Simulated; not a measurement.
# NiMn3N, a composed functional: a self-consistent calculation at fixed positions

Program: an electronic-structure code (development build), plane waves with its own PAW datasets. The cell is strained, with displaced atoms. It was generated, and needn't be a real material.

## Input

Lengths are in Å, energies in eV and positions fractional. Keys for the starting density, mixing and convergence are left out.

```yaml
crystal:
  lattice:
    - [3.828861, 0.012935, 0.032197]
    - [0.012935, 3.842924, 0.031056]
    - [0.032197, 0.031056, 3.856837]
  atoms:
    - { symbol: Ni, position: [0.980419, 0.01827, 0.916304], spin: 2.0 }
    - { symbol: Mn, position: [0.981648, 0.480148, 0.51969], spin: 4.5 }
    - { symbol: Mn, position: [0.447047, 0.043044, 0.476507], spin: 4.5 }
    - { symbol: Mn, position: [0.500222, 0.60113, 0.011777], spin: 4.5 }
    - { symbol: "N", position: [0.560833, 0.466478, 0.49507], spin: 0.0 }
kpoints:
  mp_grid: { grid: [5, 5, 5], shift: [0, 0, 0] }
magnetization:
  spin_polarized: true
scf:
  occupations: { method: fermi_dirac }
hamiltonian:
  pseudopotentials: { kind: paw }
  xc:
    exchange: pbe
    correlation: pbe
    exx: [{ coeff: 0.259, omega: 0.858 }, { coeff: 0.131 }]
basis:
  ecutwfc: 420
```

## Result

- Free energy: -17914.6278 eV per cell, -3582.9256 eV per atom (its zero depends on the PAW datasets)
- Energy extrapolated to zero smearing: -17914.6059 eV per cell
- Valence electrons: 68
- k-points at the start of the run: 63
- Spin: collinear
- Total spin moment of the cell: about 4.3 μB

Electrons near each atom are the smooth valence density's integral over a sphere (radii in Å: Ni 1.38, Mn 1.40, N 1.02). The spheres may overlap, only waves up to 11 Å⁻¹ are summed, and the values aren't ionic charges. The spin moments are the program's own, from other spheres that don't overlap.

| Atom | Electrons | Spin moment, μB |
|---|---|---|
| Ni 1 | 17.85 | 0.55 |
| Mn 2 | 15.57 | 2.61 |
| Mn 3 | 15.30 | -2.75 |
| Mn 4 | 14.79 | 3.41 |
| N 5 | 5.58 | -0.04 |

Long-wave Fourier components of the smooth valence density, as the integral over the cell of the density times exp(-iG·r), in electrons:

| h k l | d, Å | Re | Im |
|---|---|---|---|
| 0 0 1 | 3.856 | -2.45 | 6.36 |
| 0 1 0 | 3.842 | 1.40 | -0.19 |
| 1 0 0 | 3.828 | 0.22 | 0.85 |
| 0 1 1 | 2.744 | 7.69 | 13.7 |
| 1 0 1 | 2.740 | 2.48 | 12.1 |
| 1 1 0 | 2.721 | 4.70 | -9.18 |
| 1 -1 0 | 2.703 | 5.29 | 1.53 |
| 0 1 -1 | 2.700 | 5.78 | 4.34 |
| 1 0 -1 | 2.694 | 5.18 | -7.64 |
| 1 1 1 | 2.248 | 30.2 | 3.46 |
| 1 -1 1 | 2.214 | 27.3 | 18.1 |
| 1 -1 -1 | 2.213 | 30.7 | 8.21 |
| 1 1 -1 | 2.199 | 30.2 | -7.25 |
| 0 0 2 | 1.928 | 28.1 | 8.25 |

This state isn't known to be the ground state.
